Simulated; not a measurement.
# SrF5Cr, r2SCAN: a self-consistent calculation at fixed positions

Program: an electronic-structure code (development build), plane waves with its own PAW datasets. The cell is a crystal's, with a point defect. It was generated, and needn't be a real material.

## Input

Lengths are in Å, energies in eV and positions fractional. Keys for the starting density, mixing and convergence are left out.

```yaml
crystal:
  lattice:
    - [3.695451, 2.107329, 2.41311]
    - [-3.619301, 2.076136, 2.322772]
    - [0.011062, -4.068285, 2.264617]
  atoms:
    - { symbol: Sr, position: [0.492005, 0.487073, 0.536927] }
    - { symbol: F, position: [0.253903, 0.890551, 0.286706] }
    - { symbol: F, position: [0.272925, 0.249414, 0.859769] }
    - { symbol: F, position: [0.751231, 0.09797, 0.781842] }
    - { symbol: F, position: [0.094362, 0.722823, 0.731428] }
    - { symbol: F, position: [0.715701, 0.783611, 0.112728] }
    - { symbol: Cr, position: [0.016525, 0.980613, 0.009932] }
kpoints:
  mp_grid: { grid: [4, 4, 4], shift: [0.0, 0.0, 0.5] }
magnetization:
  spin_polarized: false
scf:
  occupations: { method: fermi_dirac }
  lower_state_search: "off"
hamiltonian:
  pseudopotentials: { kind: paw }
  xc: r2scan
basis:
  ecutwfc: 500
```

## Result

- Free energy: -10992.2050 eV per cell, -1570.3150 eV per atom (its zero depends on the PAW datasets)
- Energy extrapolated to zero smearing: -10992.0656 eV per cell
- Valence electrons: 59
- k-points at the start of the run: 32
- Spin: not polarised

Electrons near each atom are the smooth valence density's integral over a sphere (radii in Å: Sr 1.40, F 0.96, Cr 1.40). The spheres may overlap, only waves up to 11 Å⁻¹ are summed, and the values aren't ionic charges.

| Atom | Electrons |
|---|---|
| Sr 1 | 7.92 |
| F 2 | 6.78 |
| F 3 | 6.77 |
| F 4 | 6.78 |
| F 5 | 6.78 |
| F 6 | 6.77 |
| Cr 7 | 15.29 |

Long-wave Fourier components of the smooth valence density, as its integral over the cell times exp(-iG·r), in electrons:

| h k l | d, Å | Re | Im |
|---|---|---|---|
| 1 0 0 | 4.777 | 7.44 | -5.31 |
| 0 1 0 | 4.658 | 15.1 | 7.43 |
| 0 0 1 | 4.548 | 12.8 | 8.13 |
| 1 -1 0 | 3.656 | 15.6 | -4.88 |
| 1 0 -1 | 3.592 | 13.4 | -0.62 |
| 0 1 -1 | 3.567 | 6.45 | 3.44 |
| 1 1 0 | 3.086 | 11.8 | 6.85 |
| 1 0 1 | 3.060 | 11.9 | 5.92 |
| 0 1 1 | 3.011 | 23.7 | -3.10 |
| 1 -1 1 | 2.864 | 9.71 | -0.36 |
| 1 1 -1 | 2.853 | 10.8 | -0.57 |
| 1 -1 -1 | 2.836 | 14.6 | 3.56 |
| 2 0 0 | 2.389 | -5.54 | -6.01 |
| 1 1 1 | 2.332 | -14.4 | 2.76 |

This state isn't known to be the ground state.
